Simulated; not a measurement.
# Li3LuGe2Zr, HSE06: a self-consistent calculation at fixed positions

Program: an electronic-structure code (development build), plane waves with its own PAW datasets. The cell is a crystal's, with a point defect. It was generated, and needn't be a real material.

## Input

Lengths are in Å, energies in eV and positions fractional. Keys for the starting density, mixing and convergence are left out.

```yaml
crystal:
  lattice:
    - [4.904071, -0.002835, -0.010065]
    - [-2.45449, 4.276699, -0.02084]
    - [-2.465775, 1.38816, 6.328561]
  atoms:
    - { symbol: Li, position: [0.783302, 0.214516, 0.358235] }
    - { symbol: Li, position: [0.252627, 0.780167, 0.624044] }
    - { symbol: Li, position: [0.920595, 0.119711, 0.787162] }
    - { symbol: Lu, position: [0.105326, 0.951303, 0.1877] }
    - { symbol: Ge, position: [0.696767, 0.427865, 0.906563] }
    - { symbol: Ge, position: [0.377219, 0.692947, 0.087287] }
    - { symbol: Zr, position: [0.48722, 0.45211, 0.512602] }
kpoints:
  mp_grid: { grid: [3, 3, 2], shift: [0, 0, 0] }
magnetization:
  spin_polarized: false
scf:
  occupations: { method: fermi_dirac, width: 0.0118 }
hamiltonian:
  pseudopotentials: { kind: paw }
  xc: hse06
basis:
  ecutwfc: 420
```

## Result

The hybrid ran on the mesh above. Its free energy and density were then corrected to a 4×4×3 mesh, by adding the change that a PBE run showed between the two meshes.

- Free energy: -28122.9431 eV per cell, -4017.5633 eV per atom (its zero depends on the PAW datasets)
- Valence electrons: 74
- k-points at the start of the run: 10
- Spin: not polarised

Electrons near each atom are the smooth valence density's integral over a sphere (radii in Å: Li 1.40, Lu 1.40, Ge 1.40, Zr 1.40). The spheres may overlap, only waves up to 11 Å⁻¹ are summed, and the values aren't ionic charges.

| Atom | Electrons |
|---|---|
| Li 1 | 2.85 |
| Li 2 | 2.82 |
| Li 3 | 2.76 |
| Lu 4 | 22.94 |
| Ge 5 | 12.92 |
| Ge 6 | 12.96 |
| Zr 7 | 9.99 |

Long-wave Fourier components of the smooth valence density, as its integral over the cell times exp(-iG·r), in electrons:

| h k l | d, Å | Re | Im |
|---|---|---|---|
| 0 0 1 | 6.332 | 17.1 | -17.3 |
| 0 1 0 | 4.182 | -0.20 | 7.87 |
| 1 -1 -1 | 4.151 | -0.89 | 2.60 |
| 1 0 0 | 4.141 | -1.62 | -9.09 |
| 1 0 -1 | 3.895 | 22.5 | 9.83 |
| 1 -1 0 | 3.888 | 9.20 | -16.0 |
| 0 1 1 | 3.881 | 14.4 | -11.1 |
| 0 1 -1 | 3.197 | -9.27 | 25.8 |
| 0 0 2 | 3.166 | -0.21 | -12.1 |
| 1 -1 -2 | 3.166 | -8.53 | 12.6 |
| 1 0 1 | 3.153 | -14.3 | -11.5 |
| 1 0 -2 | 2.846 | 4.75 | 10.3 |
| 1 -1 1 | 2.838 | -7.12 | -10.7 |
| 0 1 2 | 2.823 | -3.23 | -15.6 |

This state isn't known to be the ground state.
